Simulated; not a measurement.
# Cr3BrB4, a composed functional: a self-consistent calculation at fixed positions

Program: an electronic-structure code (development build), plane waves with its own PAW datasets. The cell is a known structure type with other elements put in, then strained and with its atoms displaced. It was generated, and needn't be a real material.

## Input

Lengths are in Å, energies in eV and positions fractional. Keys for the starting density, mixing and convergence are left out.

```yaml
crystal:
  lattice:
    - [3.078418, 0.013271, -0.02993]
    - [0.013371, 3.042818, -0.000558]
    - [-0.081559, -0.001508, 8.499702]
  atoms:
    - { symbol: Cr, position: [0.538731, 0.017464, 0.011626] }
    - { symbol: Cr, position: [0.999908, 0.004996, 0.296454] }
    - { symbol: Cr, position: [0.976074, 0.974248, 0.728057] }
    - { symbol: Br, position: [0.44683, 0.500041, 0.49974] }
    - { symbol: B, position: [0.00203, 0.435757, 0.131113] }
    - { symbol: B, position: [0.028784, 0.53798, 0.900607] }
    - { symbol: B, position: [0.490666, 0.497703, 0.206677] }
    - { symbol: B, position: [0.492365, 0.447432, 0.781834] }
kpoints:
  mp_grid: { grid: [6, 6, 2], shift: [0.0, 0.5, 0.0] }
magnetization:
  spin_polarized: false
scf:
  occupations: { method: fermi_dirac, width: 0.0253 }
  lower_state_search: "off"
hamiltonian:
  pseudopotentials: { kind: paw }
  xc: { exchange: { rpw86: 0.83, slater: 0.17 }, correlation: pbesol }
basis:
  ecutwfc: 420
```

## Result

- Free energy: -13585.1038 eV per cell, -1698.1380 eV per atom (its zero depends on the PAW datasets)
- Energy extrapolated to zero smearing: -13585.0951 eV per cell
- Valence electrons: 61
- k-points at the start of the run: 36
- Spin: not polarised

Electrons near each atom are the smooth valence density's integral over a sphere (radii in Å: Cr 1.40, Br 1.40, B 1.15). The spheres may overlap, only waves up to 11 Å⁻¹ are summed, and the values aren't ionic charges.

| Atom | Electrons |
|---|---|
| Cr 1 | 13.85 |
| Cr 2 | 13.91 |
| Cr 3 | 13.93 |
| Br 4 | 6.29 |
| B 5 | 3.60 |
| B 6 | 3.25 |
| B 7 | 3.39 |
| B 8 | 3.15 |

Long-wave Fourier components of the smooth valence density, as its integral over the cell times exp(-iG·r), in electrons:

| h k l | d, Å | Re | Im |
|---|---|---|---|
| 0 0 1 | 8.498 | 6.71 | -0.90 |
| 0 0 2 | 4.249 | -8.00 | 1.15 |
| 1 0 0 | 3.078 | 6.98 | 2.35 |
| 0 1 0 | 3.043 | 20.0 | -0.57 |
| 1 0 -1 | 2.912 | -7.77 | 2.07 |
| 1 0 1 | 2.876 | -9.94 | 3.25 |
| 0 1 -1 | 2.865 | 7.41 | -1.07 |
| 0 1 1 | 2.864 | 3.38 | -1.58 |
| 0 0 3 | 2.833 | 13.6 | -4.22 |
| 1 0 -2 | 2.516 | -23.2 | -3.40 |
| 0 1 -2 | 2.474 | -6.74 | -2.85 |
| 0 1 2 | 2.474 | -7.13 | -0.18 |
| 1 0 2 | 2.470 | -21.4 | 3.73 |
| 1 1 0 | 2.173 | 8.41 | 5.20 |

This state isn't known to be the ground state.
